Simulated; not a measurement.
# S6Au2Tl2, r2SCAN: a self-consistent calculation at fixed positions

Program: an electronic-structure code (development build), plane waves with its own PAW datasets. The cell is a known structure type with other elements put in, then strained and with its atoms displaced. It was generated, and needn't be a real material.

## Input

Lengths are in Å, energies in eV and positions fractional. Keys for the starting density, mixing and convergence are left out.

```yaml
crystal:
  lattice:
    - [-0.041231, 7.206404, -0.032891]
    - [4.071544, -3.64845, 4.657375]
    - [4.053656, 3.600997, -4.677905]
  atoms:
    - { symbol: S, position: [0.506427, 0.310426, 0.300189] }
    - { symbol: S, position: [0.499207, 0.709526, 0.701327] }
    - { symbol: Au, position: [0.333554, 0.351673, 0.683595] }
    - { symbol: Au, position: [0.679349, 0.660403, 0.308693] }
    - { symbol: Tl, position: [0.012242, 0.74034, 0.726945] }
    - { symbol: Tl, position: [0.990697, 0.258458, 0.276053] }
    - { symbol: S, position: [0.464163, 0.214742, 0.769422] }
    - { symbol: S, position: [0.986527, 0.21556, 0.762651] }
    - { symbol: S, position: [0.523423, 0.767079, 0.228701] }
    - { symbol: S, position: [0.009676, 0.779967, 0.230403] }
kpoints:
  mp_grid: { grid: [3, 3, 3], shift: [0.5, 0.0, 0.5] }
magnetization:
  spin_polarized: false
scf:
  occupations: { method: fermi_dirac, width: 0.0956 }
  lower_state_search: "off"
hamiltonian:
  pseudopotentials: { kind: paw }
  xc: r2scan
basis:
  ecutwfc: 500
```

## Result

- Free energy: -54669.8453 eV per cell, -5466.9845 eV per atom (its zero depends on the PAW datasets)
- Energy extrapolated to zero smearing: -54669.7023 eV per cell
- Valence electrons: 100
- k-points at the start of the run: 14
- Spin: not polarised

Electrons near each atom are the smooth valence density's integral over a sphere (radii in Å: S 1.32, Au 1.40, Tl 1.40). The spheres may overlap, only waves up to 11 Å⁻¹ are summed, and the values aren't ionic charges.

| Atom | Electrons |
|---|---|
| S 1 | 5.47 |
| S 2 | 5.38 |
| Au 3 | 18.78 |
| Au 4 | 19.02 |
| Tl 5 | 11.09 |
| Tl 6 | 11.09 |
| S 7 | 5.53 |
| S 8 | 5.65 |
| S 9 | 5.64 |
| S 10 | 5.98 |

Long-wave Fourier components of the smooth valence density, as its integral over the cell times exp(-iG·r), in electrons:

| h k l | d, Å | Re | Im |
|---|---|---|---|
| 0 0 1 | 6.135 | -16.7 | -0.18 |
| 0 1 0 | 6.104 | -19.4 | 1.01 |
| 1 -1 1 | 5.722 | -4.13 | -1.48 |
| 1 0 0 | 5.671 | -3.57 | 0.32 |
| 1 -1 0 | 5.422 | 33.3 | 0.09 |
| 1 0 1 | 5.360 | 33.8 | -0.51 |
| 0 1 -1 | 4.651 | -5.37 | 0.45 |
| 0 1 1 | 4.062 | 19.3 | 0.87 |
| 2 -1 1 | 3.603 | 35.7 | -1.27 |
| 1 -2 1 | 3.536 | -11.2 | -0.61 |
| 1 -1 2 | 3.531 | -17.7 | -0.68 |
| 1 0 -1 | 3.524 | -19.3 | 0.97 |
| 1 1 0 | 3.495 | -10.3 | 0.59 |
| 1 -2 0 | 3.322 | -26.3 | -0.17 |

This state isn't known to be the ground state.
